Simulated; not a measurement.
# Mn4Ce2, PBE: a self-consistent calculation at fixed positions

Program: an electronic-structure code (development build), plane waves with its own PAW datasets. The cell is a known structure type with other elements put in, at an estimated volume. It was generated, and needn't be a real material.

## Input

Lengths are in Å, energies in eV and positions fractional. Keys for the starting density, mixing and convergence are left out.

```yaml
crystal:
  lattice:
    - [3.16245446, 0.0, 4.13870945]
    - [4.74368119, 4.58479424, -2.06935422]
    - [1.58122673, 4.58479424, 2.06935523]
  atoms:
    - { symbol: Mn, position: [0.161, 0.5, 0.178] }
    - { symbol: Mn, position: [0.661, 0.0, 0.678] }
    - { symbol: Mn, position: [0.339, 0.0, 0.322] }
    - { symbol: Mn, position: [0.839, 0.5, 0.822] }
    - { symbol: Ce, position: [0.0, 0.0, 0.0] }
    - { symbol: Ce, position: [0.5, 0.5, 0.5] }
kpoints:
  mp_grid: { grid: [4, 4, 5], shift: [0.5, 0.5, 0.5] }
magnetization:
  spin_polarized: true
  magnetic_field: -5.58
scf:
  occupations: { method: cold, width: 0.0449 }
hamiltonian:
  pseudopotentials: { kind: paw }
  xc: pbe
basis:
  ecutwfc: 420
```

## Result

- Free energy: -28743.9725 eV per cell, -4790.6621 eV per atom (its zero depends on the PAW datasets)
- Energy extrapolated to zero smearing: -28743.9718 eV per cell
- Valence electrons: 84
- k-points at the start of the run: 40 (the crystal's symmetry wasn't imposed)
- Spin: collinear
- Total spin moment of the cell: about -11.9 μB

Electrons near each atom are the smooth valence density's integral over a sphere (radii in Å: Mn 1.40, Ce 1.40). The spheres may overlap, only waves up to 11 Å⁻¹ are summed, and the values aren't ionic charges. The spin moments are the program's own, from other spheres that don't overlap.

| Atom | Electrons | Spin moment, μB |
|---|---|---|
| Mn 1 | 14.16 | -3.48 |
| Mn 2 | 14.16 | -3.48 |
| Mn 3 | 14.16 | -3.48 |
| Mn 4 | 14.16 | -3.48 |
| Ce 5 | 9.57 | 0.83 |
| Ce 6 | 9.57 | 0.83 |

Long-wave Fourier components of the smooth valence density, as its integral over the cell times exp(-iG·r), in electrons:

| h k l | d, Å | Re | Im |
|---|---|---|---|
| 0 1 1 | 4.585 | -6.51 | 0.00 |
| 1 0 1 | 3.772 | -12.2 | 0.00 |
| 1 -1 0 | 3.772 | -12.2 | 0.00 |
| 1 1 0 | 2.990 | -12.9 | 0.00 |
| 1 2 1 | 2.990 | -12.9 | 0.00 |
| 2 1 1 | 2.513 | 42.9 | 0.00 |
| 0 2 0 | 2.513 | 42.9 | 0.00 |
| 1 1 2 | 2.459 | 41.7 | 0.00 |
| 1 -2 -1 | 2.459 | 41.7 | 0.00 |
| 0 2 2 | 2.292 | -16.0 | 0.00 |
| 0 1 -1 | 2.204 | -9.93 | 0.00 |
| 2 0 0 | 2.204 | -9.92 | 0.00 |
| 2 2 2 | 2.204 | -9.92 | 0.00 |
| 0 3 1 | 2.204 | -9.92 | 0.00 |

This state isn't known to be the ground state. An open f shell has many self-consistent states, and a run often ends in a higher one.
